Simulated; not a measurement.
# Pd5ZnSe, RPBE: a self-consistent calculation at fixed positions

Program: an electronic-structure code (development build), plane waves with its own PAW datasets. The cell is strained, with displaced atoms. It was generated, and needn't be a real material.

## Input

Lengths are in Å, energies in eV and positions fractional. Keys for the starting density, mixing and convergence are left out.

```yaml
crystal:
  lattice:
    - [3.964207, -0.007338, -0.0221]
    - [-0.007338, 3.968304, -0.016261]
    - [-0.038815, -0.02856, 7.013735]
  atoms:
    - { symbol: Pd, position: [0.496854, 0.996934, 0.752159], spin: 1, spin_axis: [0.7025, 0.68351, 0.19825] }
    - { symbol: Pd, position: [0.97693, 0.504724, 0.717228], spin: 1, spin_axis: [0.9009, -0.34066, 0.26894] }
    - { symbol: Pd, position: [0.451686, 0.030802, 0.274948], spin: 1, spin_axis: [0.45554, 0.31278, -0.83346] }
    - { symbol: Pd, position: [0.030296, 0.459075, 0.251174], spin: 1, spin_axis: [0.10186, -0.29927, 0.94872] }
    - { symbol: Pd, position: [0.988655, 0.966544, 0.00526], spin: 1, spin_axis: [-0.37199, 0.59097, -0.71581] }
    - { symbol: Zn, position: [0.494742, 0.532461, 0.022283] }
    - { symbol: Se, position: [0.999026, 0.995478, 0.505937] }
kpoints:
  mp_grid: { grid: [5, 5, 3], shift: [0.5, 0.0, 0.5] }
magnetization:
  noncollinear: true
  spin_orbit: false
scf:
  occupations: { method: methfessel_paxton, width: 0.0872 }
hamiltonian:
  pseudopotentials: { kind: paw }
  xc: rpbe
basis:
  ecutwfc: 420
```

## Result

- Free energy: -43703.3693 eV per cell, -6243.3385 eV per atom (its zero depends on the PAW datasets)
- Energy extrapolated to zero smearing: -43703.3691 eV per cell
- Valence electrons: 118
- k-points at the start of the run: 75
- Spin: spinor wavefunctions, with every site's spin moment under 0.01 μB

Electrons near each atom are the smooth valence density's integral over a sphere (radii in Å: Pd 1.40, Zn 1.40, Se 1.40). The spheres may overlap, only waves up to 11 Å⁻¹ are summed, and the values aren't ionic charges.

| Atom | Electrons |
|---|---|
| Pd 1 | 17.37 |
| Pd 2 | 17.37 |
| Pd 3 | 17.51 |
| Pd 4 | 17.53 |
| Pd 5 | 17.47 |
| Zn 6 | 11.44 |
| Se 7 | 15.29 |

Long-wave Fourier components of the smooth valence density, as its integral over the cell times exp(-iG·r), in electrons:

| h k l | d, Å | Re | Im |
|---|---|---|---|
| 0 0 1 | 7.013 | 6.99 | -1.69 |
| 0 1 0 | 3.968 | 16.8 | -0.31 |
| 1 0 0 | 3.964 | 16.9 | -4.32 |
| 0 0 2 | 3.507 | -16.7 | -4.94 |
| 1 0 -1 | 3.467 | -0.92 | 0.43 |
| 0 1 -1 | 3.466 | -0.92 | 3.01 |
| 0 1 1 | 3.442 | -12.9 | 6.00 |
| 1 0 1 | 3.435 | -16.5 | 1.13 |
| 1 -1 0 | 2.810 | -12.4 | -2.25 |
| 1 1 0 | 2.799 | -14.9 | -1.61 |
| 1 0 -2 | 2.641 | 11.4 | 11.0 |
| 0 1 -2 | 2.638 | 10.8 | -0.14 |
| 0 1 2 | 2.617 | 13.4 | 16.1 |
| 1 1 -1 | 2.612 | 11.6 | 2.59 |

This state isn't known to be the ground state.
